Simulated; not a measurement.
# Li2Br4Cs2, a composed functional: a self-consistent calculation at fixed positions

Program: an electronic-structure code (development build), plane waves with its own PAW datasets. The cell is a known structure type with other elements put in, at an estimated volume. It was generated, and needn't be a real material.

## Input

Lengths are in Å, energies in eV and positions fractional. Keys for the starting density, mixing and convergence are left out.

```yaml
crystal:
  lattice:
    - [0.0, 4.354699, 0.0]
    - [7.543887, -2.17735, 0.0]
    - [0.0, 0.0, -7.637687]
  atoms:
    - { symbol: Li, position: [0.1029, 0.2058, 0.25] }
    - { symbol: Li, position: [0.8971, 0.7942, 0.75] }
    - { symbol: Br, position: [0.0, 0.0, 0.0] }
    - { symbol: Br, position: [0.0, 0.0, 0.5] }
    - { symbol: Br, position: [0.3038, 0.6076, 0.75] }
    - { symbol: Br, position: [0.6962, 0.3924, 0.25] }
    - { symbol: Cs, position: [0.6271, 0.2542, 0.75] }
    - { symbol: Cs, position: [0.3729, 0.7458, 0.25] }
kpoints:
  mp_grid: { grid: [4, 3, 3], shift: [0.5, 0.0, 0.5] }
magnetization:
  spin_polarized: false
scf:
  occupations: { method: fermi_dirac }
  lower_state_search: "off"
hamiltonian:
  pseudopotentials: { kind: paw }
  xc: { exchange: r2scan, correlation: pbe }
basis:
  ecutwfc: 500
```

## Result

- Free energy: -22966.2548 eV per cell, -2870.7818 eV per atom (its zero depends on the PAW datasets)
- Energy extrapolated to zero smearing: -22966.2548 eV per cell
- Valence electrons: 52
- k-points at the start of the run: 12
- Spin: not polarised

Electrons near each atom are the smooth valence density's integral over a sphere (radii in Å: Li 1.40, Br 1.40, Cs 1.40). The spheres may overlap, only waves up to 11 Å⁻¹ are summed, and the values aren't ionic charges.

| Atom | Electrons |
|---|---|
| Li 1 | 2.73 |
| Li 2 | 2.73 |
| Br 3 | 6.21 |
| Br 4 | 6.21 |
| Br 5 | 6.16 |
| Br 6 | 6.16 |
| Cs 7 | 6.72 |
| Cs 8 | 6.72 |

Long-wave Fourier components of the smooth valence density, as the integral over the cell of the density times exp(-iG·r), in electrons:

| h k l | d, Å | Re | Im |
|---|---|---|---|
| 0 1 0 | 7.544 | 3.78 | 0.00 |
| 0 1 1 | 5.367 | 0.85 | 0.00 |
| 0 1 -1 | 5.367 | -0.85 | 0.00 |
| 1 0 0 | 4.184 | 2.59 | 0.00 |
| 1 -1 0 | 4.184 | 2.59 | 0.00 |
| 0 0 2 | 3.819 | -12.9 | 0.00 |
| 0 2 0 | 3.772 | -2.08 | 0.00 |
| 1 0 1 | 3.669 | -0.89 | 0.00 |
| 1 0 -1 | 3.669 | 0.89 | 0.00 |
| 1 -1 1 | 3.669 | 0.89 | 0.00 |
| 1 -1 -1 | 3.669 | -0.89 | 0.00 |
| 0 1 2 | 3.407 | 12.0 | 0.00 |
| 0 1 -2 | 3.407 | 12.0 | 0.00 |
| 0 2 1 | 3.382 | 4.53 | 0.00 |

This state isn't known to be the ground state.
